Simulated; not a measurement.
# As8, a composed functional: a self-consistent calculation at fixed positions

Program: an electronic-structure code (development build), plane waves with its own PAW datasets. The cell is strained, with displaced atoms. It was generated, and needn't be a real material.

## Input

Lengths are in Å, energies in eV and positions fractional. Keys for the starting density, mixing and convergence are left out.

```yaml
crystal:
  lattice:
    - [5.72318, 3.278255, 0.115776]
    - [-3.734937, 4.355304, 3.504444]
    - [0.075448, -2.192428, 3.604378]
  atoms:
    - { symbol: As, position: [0.103578, 0.17142, 0.514339] }
    - { symbol: As, position: [0.124129, 0.67024, 0.017092] }
    - { symbol: As, position: [0.61121, 0.91782, 0.752884] }
    - { symbol: As, position: [0.613309, 0.422492, 0.269242] }
    - { symbol: As, position: [0.386607, 0.586062, 0.738244] }
    - { symbol: As, position: [0.373569, 0.076488, 0.230855] }
    - { symbol: As, position: [0.8915, 0.323635, 0.980076] }
    - { symbol: As, position: [0.88672, 0.836204, 0.482738] }
kpoints:
  mp_grid: { grid: [3, 3, 5], shift: [0.5, 0.0, 0.5] }
magnetization:
  spin_polarized: false
scf:
  occupations: { method: fermi_dirac }
  lower_state_search: "off"
hamiltonian:
  pseudopotentials: { kind: paw }
  xc: { exchange: { rpw86: 0.37, b88: 0.63 }, correlation: pbe }
basis:
  ecutwfc: 420
```

## Result

- Free energy: -38998.5987 eV per cell, -4874.8248 eV per atom (its zero depends on the PAW datasets)
- Energy extrapolated to zero smearing: -38998.5762 eV per cell
- Valence electrons: 120
- k-points at the start of the run: 23
- Spin: not polarised

Electrons near each atom are the smooth valence density's integral over a sphere (radii in Å: As 1.40). The spheres may overlap, only waves up to 11 Å⁻¹ are summed, and the values aren't ionic charges.

| Atom | Electrons |
|---|---|
| As 1 | 14.00 |
| As 2 | 13.95 |
| As 3 | 13.98 |
| As 4 | 13.89 |
| As 5 | 14.01 |
| As 6 | 13.92 |
| As 7 | 13.92 |
| As 8 | 13.97 |

Long-wave Fourier components of the smooth valence density, as its integral over the cell times exp(-iG·r), in electrons:

| h k l | d, Å | Re | Im |
|---|---|---|---|
| 0 1 0 | 6.631 | 1.05 | 0.50 |
| 1 0 0 | 6.367 | 0.80 | -1.29 |
| 1 -1 0 | 4.931 | 0.35 | 2.87 |
| 1 1 0 | 4.316 | 2.31 | -2.34 |
| 0 0 1 | 4.099 | -0.70 | 0.13 |
| 1 0 -1 | 3.846 | 0.69 | -1.83 |
| 0 1 1 | 3.596 | -35.1 | -0.28 |
| 1 -1 -1 | 3.555 | 1.06 | 1.20 |
| 0 1 -1 | 3.387 | -0.65 | -0.14 |
| 0 2 0 | 3.316 | -0.45 | -0.13 |
| 2 0 0 | 3.183 | 11.2 | 0.20 |
| 1 0 1 | 3.150 | -1.02 | -2.96 |
| 1 1 -1 | 3.138 | 9.83 | -0.06 |
| 1 -2 0 | 3.115 | 12.5 | 0.24 |

This state isn't known to be the ground state.
